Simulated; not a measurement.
# Bi2Cd2I2Se4, a composed functional: a self-consistent calculation at fixed positions

Program: an electronic-structure code (development build), plane waves with its own PAW datasets. The cell is strained, with displaced atoms. It was generated, and needn't be a real material.

## Input

Lengths are in Å, energies in eV and positions fractional. Keys for the starting density, mixing and convergence are left out.

```yaml
crystal:
  lattice:
    - [0.019126, 4.09554, 0.026523]
    - [6.80354, -2.016611, -0.011916]
    - [0.154167, -0.063769, -10.055078]
  atoms:
    - { symbol: Bi, position: [0.282725, 0.582031, 0.316239] }
    - { symbol: Bi, position: [0.70846, 0.430906, 0.684259] }
    - { symbol: Cd, position: [0.011996, 0.999915, 0.5043] }
    - { symbol: Cd, position: [0.944027, 0.981901, 0.007251] }
    - { symbol: I, position: [0.344871, 0.723098, 0.90661] }
    - { symbol: I, position: [0.603021, 0.248186, 0.074872] }
    - { symbol: Se, position: [0.923133, 0.850373, 0.25821] }
    - { symbol: Se, position: [0.073418, 0.138064, 0.733716] }
    - { symbol: Se, position: [0.371756, 0.709369, 0.55165] }
    - { symbol: Se, position: [0.661054, 0.280432, 0.439738] }
kpoints:
  mp_grid: { grid: [5, 3, 2], shift: [0.5, 0.0, 0.5] }
magnetization:
  spin_polarized: false
scf:
  occupations: { method: fermi_dirac, width: 0.0512 }
  lower_state_search: "off"
hamiltonian:
  pseudopotentials: { kind: paw }
  xc:
    exchange: { pbe: { weight: 1.0, kappa: 0.475, mu: 0.2173 } }
    correlation: lyp
basis:
  ecutwfc: 420
```

## Result

- Free energy: -78030.3262 eV per cell, -7803.0326 eV per atom (its zero depends on the PAW datasets)
- Energy extrapolated to zero smearing: -78030.3262 eV per cell
- Valence electrons: 168
- k-points at the start of the run: 15
- Spin: not polarised

Electrons near each atom are the smooth valence density's integral over a sphere (radii in Å: Bi 1.40, Cd 1.40, I 1.40, Se 1.40). The spheres may overlap, only waves up to 11 Å⁻¹ are summed, and the values aren't ionic charges.

| Atom | Electrons |
|---|---|
| Bi 1 | 12.79 |
| Bi 2 | 12.69 |
| Cd 3 | 18.75 |
| Cd 4 | 18.75 |
| I 5 | 15.14 |
| I 6 | 15.15 |
| Se 7 | 15.06 |
| Se 8 | 15.03 |
| Se 9 | 15.11 |
| Se 10 | 15.03 |

Long-wave Fourier components of the smooth valence density, as its integral over the cell times exp(-iG·r), in electrons:

| h k l | d, Å | Re | Im |
|---|---|---|---|
| 0 0 1 | 10.055 | -14.7 | 0.44 |
| 0 1 0 | 6.812 | 22.8 | 3.18 |
| 0 1 1 | 5.680 | 19.6 | -0.45 |
| 0 1 -1 | 5.600 | 2.70 | 2.56 |
| 0 0 2 | 5.027 | 25.8 | -1.06 |
| 0 1 2 | 4.075 | 7.68 | -6.02 |
| 0 1 -2 | 4.016 | 37.7 | 3.43 |
| 1 0 0 | 3.932 | 15.8 | 3.12 |
| 1 -1 0 | 3.912 | 16.5 | 2.52 |
| 1 0 -1 | 3.672 | -10.6 | 3.92 |
| 1 -1 -1 | 3.666 | 8.96 | 0.02 |
| 1 0 1 | 3.652 | 9.13 | 3.25 |
| 1 -1 1 | 3.625 | -7.91 | 1.81 |
| 0 2 0 | 3.406 | -9.58 | -3.31 |

This state isn't known to be the ground state.
